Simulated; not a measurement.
# BiF3, PBE with spin-orbit coupling: a self-consistent calculation at fixed positions

Program: an electronic-structure code (development build), plane waves with its own PAW datasets. The cell matches entry 7202532 of the Crystallography Open Database, at 0.985 times its volume per atom.

## Input

Lengths are in Å, energies in eV and positions fractional. Keys for the starting density, mixing and convergence are left out.

```yaml
crystal:
  lattice:
    - [0.0, 2.87731176, 2.87731176]
    - [2.87731176, 0.0, 2.87731176]
    - [2.87731176, 2.87731176, 0.0]
  atoms:
    - { symbol: Bi, position: [0.0, 0.0, 0.0] }
    - { symbol: F, position: [0.5, 0.5, 0.5] }
    - { symbol: F, position: [0.25, 0.25, 0.25] }
    - { symbol: F, position: [0.75, 0.75, 0.75] }
kpoints:
  mp_grid: { grid: [5, 5, 5], shift: [0.0, 0.0, 0.0] }
magnetization:
  noncollinear: true
  spin_orbit: true
scf:
  occupations: { method: gaussian, width: 0.0101 }
hamiltonian:
  pseudopotentials: { kind: paw_fr }
  xc: pbe
basis:
  ecutwfc: 420
```

## Result

- Free energy: -14863.2055 eV per cell, -3715.8014 eV per atom (its zero depends on the PAW datasets)
- Energy extrapolated to zero smearing: -14863.2055 eV per cell
- Valence electrons: 36
- k-points at the start of the run: 10
- Spin: spinor wavefunctions, with every site's spin moment under 0.01 μB

Electrons near each atom are the smooth valence density's integral over a sphere (radii in Å: Bi 1.40, F 0.96). The spheres may overlap, only waves up to 11 Å⁻¹ are summed, and the values aren't ionic charges.

| Atom | Electrons |
|---|---|
| Bi 1 | 12.33 |
| F 2 | 6.67 |
| F 3 | 6.69 |
| F 4 | 6.69 |

Long-wave Fourier components of the smooth valence density, as its integral over the cell times exp(-iG·r), in electrons:

| h k l | d, Å | Re | Im |
|---|---|---|---|
| 1 1 1 | 3.322 | 2.74 | 0.00 |
| 0 0 1 | 3.322 | 2.74 | 0.00 |
| 0 1 0 | 3.322 | 2.74 | 0.00 |
| 1 0 0 | 3.322 | 2.74 | 0.00 |
| 0 1 1 | 2.877 | 2.17 | 0.00 |
| 1 0 1 | 2.877 | 2.17 | 0.00 |
| 1 1 0 | 2.877 | 2.17 | 0.00 |
| 1 2 1 | 2.035 | 16.8 | 0.00 |
| 2 1 1 | 2.035 | 16.8 | 0.00 |
| 0 1 -1 | 2.035 | 16.8 | 0.00 |
| 1 0 -1 | 2.035 | 16.8 | 0.00 |
| 1 1 2 | 2.035 | 16.8 | 0.00 |
| 1 -1 0 | 2.035 | 16.8 | 0.00 |
| 0 1 2 | 1.735 | 0.03 | 0.00 |

This state isn't known to be the ground state.
